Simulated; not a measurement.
# Ba4Pd4, r2SCAN: a self-consistent calculation at fixed positions

Program: an electronic-structure code (development build), plane waves with its own PAW datasets. The cell is a known structure type with other elements put in, at an estimated volume. It was generated, and needn't be a real material.

## Input

Lengths are in Å, energies in eV and positions fractional. Keys for the starting density, mixing and convergence are left out.

```yaml
crystal:
  lattice:
    - [8.06687082, 0.0, 0.0]
    - [0.0, 4.77456916, 0.0]
    - [0.0, 0.0, 6.19012091]
  atoms:
    - { symbol: Ba, position: [0.18376, 0.25, 0.63762] }
    - { symbol: Ba, position: [0.31624, 0.75, 0.13762] }
    - { symbol: Ba, position: [0.68376, 0.25, 0.86238] }
    - { symbol: Ba, position: [0.81624, 0.75, 0.36238] }
    - { symbol: Pd, position: [0.03735, 0.25, 0.13383] }
    - { symbol: Pd, position: [0.46265, 0.75, 0.63383] }
    - { symbol: Pd, position: [0.53735, 0.25, 0.36617] }
    - { symbol: Pd, position: [0.96265, 0.75, 0.86617] }
kpoints:
  mp_grid: { grid: [3, 4, 3], shift: [0.0, 0.5, 0.5] }
magnetization:
  spin_polarized: false
scf:
  occupations: { method: fermi_dirac, width: 0.0554 }
  lower_state_search: "off"
hamiltonian:
  pseudopotentials: { kind: paw }
  xc: r2scan
basis:
  ecutwfc: 500
```

## Result

- Free energy: -51805.3179 eV per cell, -6475.6647 eV per atom (its zero depends on the PAW datasets)
- Energy extrapolated to zero smearing: -51805.3098 eV per cell
- Valence electrons: 112
- k-points at the start of the run: 8
- Spin: not polarised

Electrons near each atom are the smooth valence density's integral over a sphere (radii in Å: Ba 1.40, Pd 1.40). The spheres may overlap, only waves up to 11 Å⁻¹ are summed, and the values aren't ionic charges.

| Atom | Electrons |
|---|---|
| Ba 1 | 7.39 |
| Ba 2 | 7.39 |
| Ba 3 | 7.39 |
| Ba 4 | 7.39 |
| Pd 5 | 17.28 |
| Pd 6 | 17.28 |
| Pd 7 | 17.28 |
| Pd 8 | 17.28 |

Long-wave Fourier components of the smooth valence density, as the integral over the cell of the density times exp(-iG·r), in electrons:

| h k l | d, Å | Re | Im |
|---|---|---|---|
| 1 0 1 | 4.911 | 33.1 | 0.00 |
| 1 0 -1 | 4.911 | 33.1 | 0.00 |
| 2 0 0 | 4.033 | 36.4 | 0.00 |
| 0 1 1 | 3.781 | -26.2 | 0.00 |
| 0 1 -1 | 3.781 | 26.2 | 0.00 |
| 1 1 1 | 3.423 | 2.14 | 0.00 |
| 1 1 -1 | 3.423 | 2.14 | 0.00 |
| 1 -1 1 | 3.423 | -2.14 | 0.00 |
| 1 -1 -1 | 3.423 | -2.14 | 0.00 |
| 2 0 1 | 3.379 | -7.96 | 0.00 |
| 2 0 -1 | 3.379 | 7.96 | 0.00 |
| 0 0 2 | 3.095 | -7.98 | 0.00 |
| 2 1 0 | 3.081 | -32.4 | 0.00 |
| 2 -1 0 | 3.081 | 32.4 | 0.00 |

This state isn't known to be the ground state.
